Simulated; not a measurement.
# NiB2K4, a composed functional: a self-consistent calculation at fixed positions

Program: an electronic-structure code (development build), plane waves with its own PAW datasets. The cell is a known structure type with other elements put in, at an estimated volume. It was generated, and needn't be a real material.

## Input

Lengths are in Å, energies in eV and positions fractional. Keys for the starting density, mixing and convergence are left out.

```yaml
crystal:
  lattice:
    - [5.448532, 0.0, 0.0]
    - [-2.724266, 4.718569, 0.0]
    - [0.0, -3.14571, 8.369355]
  atoms:
    - { symbol: Ni, position: [0.0, 0.0, 0.0] }
    - { symbol: B, position: [0.0845, 0.169, 0.2535] }
    - { symbol: B, position: [0.9155, 0.831, 0.7465] }
    - { symbol: K, position: [0.3894, 0.7788, 0.1682] }
    - { symbol: K, position: [0.6106, 0.2212, 0.8318] }
    - { symbol: K, position: [0.2086, 0.4172, 0.6258] }
    - { symbol: K, position: [0.7914, 0.5828, 0.3742] }
kpoints:
  mp_grid: { grid: [4, 4, 2], shift: [0.0, 0.5, 0.5] }
magnetization:
  spin_polarized: false
scf:
  occupations: { method: gaussian, width: 0.0191 }
  lower_state_search: "off"
hamiltonian:
  pseudopotentials: { kind: paw }
  xc: { exchange: r2scan, correlation: pbesol }
basis:
  ecutwfc: 500
```

## Result

- Free energy: -12341.1740 eV per cell, -1763.0249 eV per atom (its zero depends on the PAW datasets)
- Energy extrapolated to zero smearing: -12341.1724 eV per cell
- Valence electrons: 60
- k-points at the start of the run: 10
- Spin: not polarised

Electrons near each atom are the smooth valence density's integral over a sphere (radii in Å: Ni 1.38, B 1.15, K 1.40). The spheres may overlap, only waves up to 11 Å⁻¹ are summed, and the values aren't ionic charges.

| Atom | Electrons |
|---|---|
| Ni 1 | 17.44 |
| B 2 | 2.25 |
| B 3 | 2.25 |
| K 4 | 7.84 |
| K 5 | 7.84 |
| K 6 | 7.85 |
| K 7 | 7.85 |

Long-wave Fourier components of the smooth valence density, as its integral over the cell times exp(-iG·r), in electrons:

| h k l | d, Å | Re | Im |
|---|---|---|---|
| 0 0 1 | 8.369 | 13.9 | 0.00 |
| 1 0 0 | 4.637 | 13.1 | 0.00 |
| 1 -1 0 | 4.637 | 13.1 | 0.00 |
| 0 1 -1 | 4.637 | 13.0 | 0.00 |
| 0 1 0 | 4.417 | 8.79 | 0.00 |
| 1 0 -1 | 4.417 | 8.79 | 0.00 |
| 1 -1 1 | 4.417 | 8.79 | 0.00 |
| 0 0 2 | 4.185 | 4.67 | 0.00 |
| 0 1 -2 | 3.772 | 7.77 | 0.00 |
| 1 0 1 | 3.772 | 7.71 | 0.00 |
| 1 -1 -1 | 3.772 | 7.71 | 0.00 |
| 0 1 1 | 3.439 | 33.0 | 0.00 |
| 1 0 -2 | 3.439 | 33.1 | 0.00 |
| 1 -1 2 | 3.439 | 33.1 | 0.00 |

This state isn't known to be the ground state.
